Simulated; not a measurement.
# Zn12FeRh, r2SCAN: a self-consistent calculation at fixed positions

Program: an electronic-structure code (development build), plane waves with its own PAW datasets. The cell is a crystal's, with a point defect. It was generated, and needn't be a real material.

## Input

Lengths are in Å, energies in eV and positions fractional. Keys for the starting density, mixing and convergence are left out.

```yaml
crystal:
  lattice:
    - [3.607024, 3.774318, 3.984996]
    - [3.596546, -3.757749, 3.978825]
    - [3.041444, 0.00095, -3.983643]
  atoms:
    - { symbol: Zn, position: [0.007594, 0.999863, 0.00398] }
    - { symbol: Fe, position: [0.015558, 0.00825, 0.510086] }
    - { symbol: Zn, position: [0.602443, 0.615835, 0.952918] }
    - { symbol: Zn, position: [0.382096, 0.390586, 0.071519] }
    - { symbol: Zn, position: [0.22932, 0.204156, 0.390642] }
    - { symbol: Zn, position: [0.78517, 0.797662, 0.632569] }
    - { symbol: Zn, position: [0.374837, 0.783922, 0.325817] }
    - { symbol: Zn, position: [0.216972, 0.647792, 0.686881] }
    - { symbol: Zn, position: [0.629029, 0.232532, 0.684632] }
    - { symbol: Zn, position: [0.762018, 0.389188, 0.322237] }
    - { symbol: Zn, position: [0.359205, 0.983318, 0.772288] }
    - { symbol: Rh, position: [0.003788, 0.648225, 0.201341] }
    - { symbol: Zn, position: [0.642707, 0.978455, 0.170485] }
    - { symbol: Zn, position: [0.000887, 0.348037, 0.787894] }
kpoints:
  mp_grid: { grid: [3, 3, 4], shift: [0.0, 0.0, 0.5] }
magnetization:
  spin_polarized: false
scf:
  occupations: { method: fermi_dirac }
  lower_state_search: "off"
hamiltonian:
  pseudopotentials: { kind: paw }
  xc: r2scan
basis:
  ecutwfc: 500
```

## Result

- Free energy: -50809.3571 eV per cell, -3629.2398 eV per atom (its zero depends on the PAW datasets)
- Energy extrapolated to zero smearing: -50809.2534 eV per cell
- Valence electrons: 177
- k-points at the start of the run: 18
- Spin: not polarised

Electrons near each atom are the smooth valence density's integral over a sphere (radii in Å: Zn 1.40, Fe 1.40, Rh 1.40). The spheres may overlap, only waves up to 11 Å⁻¹ are summed, and the values aren't ionic charges.

| Atom | Electrons |
|---|---|
| Zn 1 | 11.54 |
| Fe 2 | 16.09 |
| Zn 3 | 11.55 |
| Zn 4 | 11.47 |
| Zn 5 | 11.47 |
| Zn 6 | 11.38 |
| Zn 7 | 11.50 |
| Zn 8 | 11.46 |
| Zn 9 | 11.33 |
| Zn 10 | 11.32 |
| Zn 11 | 11.67 |
| Rh 12 | 16.32 |
| Zn 13 | 11.40 |
| Zn 14 | 11.49 |

Long-wave Fourier components of the smooth valence density, as its integral over the cell times exp(-iG·r), in electrons:

| h k l | d, Å | Re | Im |
|---|---|---|---|
| 1 0 0 | 6.141 | 12.9 | -2.91 |
| 0 1 0 | 6.122 | 10.2 | 6.99 |
| 1 1 0 | 5.279 | 7.10 | -1.21 |
| 0 0 1 | 4.928 | -3.69 | -1.61 |
| 1 0 -1 | 4.058 | -13.8 | 4.33 |
| 0 1 -1 | 4.056 | -20.0 | -2.17 |
| 1 1 -1 | 3.983 | -10.3 | 1.25 |
| 1 -1 0 | 3.766 | 4.56 | -4.65 |
| 1 0 1 | 3.660 | -11.0 | 3.40 |
| 0 1 1 | 3.654 | -9.50 | 8.86 |
| 1 1 1 | 3.313 | -0.68 | 9.12 |
| 2 1 0 | 3.192 | 1.49 | 1.39 |
| 1 2 0 | 3.185 | -1.89 | -6.13 |
| 2 0 0 | 3.071 | 6.38 | -4.08 |

This state isn't known to be the ground state.
